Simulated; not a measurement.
# NPu, LDA with spin-orbit coupling: a self-consistent calculation at fixed positions

Program: an electronic-structure code (development build), plane waves with its own PAW datasets. The cell matches entry 1537834 of the Crystallography Open Database, at 1.009 times its volume per atom.

## Input

Lengths are in Å, energies in eV and positions fractional. Keys for the starting density, mixing and convergence are left out.

```yaml
crystal:
  lattice:
    - [0.0, 2.466599, 2.466599]
    - [2.466599, 0.0, 2.466599]
    - [2.466599, 2.466599, 0.0]
  atoms:
    - { symbol: "N", position: [0.5, 0.5, 0.5] }
    - { symbol: Pu, position: [0.0, 0.0, 0.0], spin: 5, spin_axis: [0.62367, 0.03603, 0.78086] }
kpoints:
  mp_grid: { grid: [6, 6, 6], shift: [0.0, 0.0, 0.0] }
magnetization:
  noncollinear: true
  spin_orbit: true
scf:
  occupations: { method: fermi_dirac }
hamiltonian:
  pseudopotentials: { kind: paw_fr }
  xc: lda
basis:
  ecutwfc: 420
```

## Result

- Free energy: -15147.7719 eV per cell, -7573.8859 eV per atom (its zero depends on the PAW datasets)
- Energy extrapolated to zero smearing: -15147.6945 eV per cell
- Valence electrons: 21
- k-points at the start of the run: 112
- Spin: spinor wavefunctions
- Total spin moment of the cell: about (2.2, 2.2, 2.2) μB

Electrons near each atom are the smooth valence density's integral over a sphere (radii in Å: N 1.02, Pu 1.40). The spheres may overlap, only waves up to 11 Å⁻¹ are summed, and the values aren't ionic charges. The spin moments are the program's own, under a smooth weight round each atom that overlaps its neighbours', so an atom can show some of a neighbour's spin and they needn't add up to the total.

| Atom | Electrons | Spin moment (x, y, z), μB |
|---|---|---|
| N 1 | 4.82 | 0.03, 0.03, 0.03 |
| Pu 2 | 13.32 | 1.87, 1.88, 1.89 |

Long-wave Fourier components of the smooth valence density, as the integral over the cell of the density times exp(-iG·r), in electrons:

| h k l | d, Å | Re | Im |
|---|---|---|---|
| 0 0 1 | 2.848 | 3.60 | 0.00 |
| 0 1 0 | 2.848 | 3.60 | 0.00 |
| 1 0 0 | 2.848 | 3.60 | 0.00 |
| 1 1 1 | 2.848 | 3.57 | 0.00 |
| 0 1 1 | 2.467 | 8.26 | 0.00 |
| 1 0 1 | 2.467 | 8.26 | 0.00 |
| 1 1 0 | 2.467 | 8.26 | 0.00 |
| 0 1 -1 | 1.744 | 3.76 | 0.00 |
| 1 0 -1 | 1.744 | 3.76 | 0.00 |
| 1 1 2 | 1.744 | 3.72 | 0.00 |
| 1 2 1 | 1.744 | 3.72 | 0.00 |
| 1 -1 0 | 1.744 | 3.76 | 0.00 |
| 2 1 1 | 1.744 | 3.72 | 0.00 |
| 0 1 2 | 1.487 | 0.13 | 0.00 |

This state isn't known to be the ground state. An open f shell has many self-consistent states, and a run often ends in a higher one.
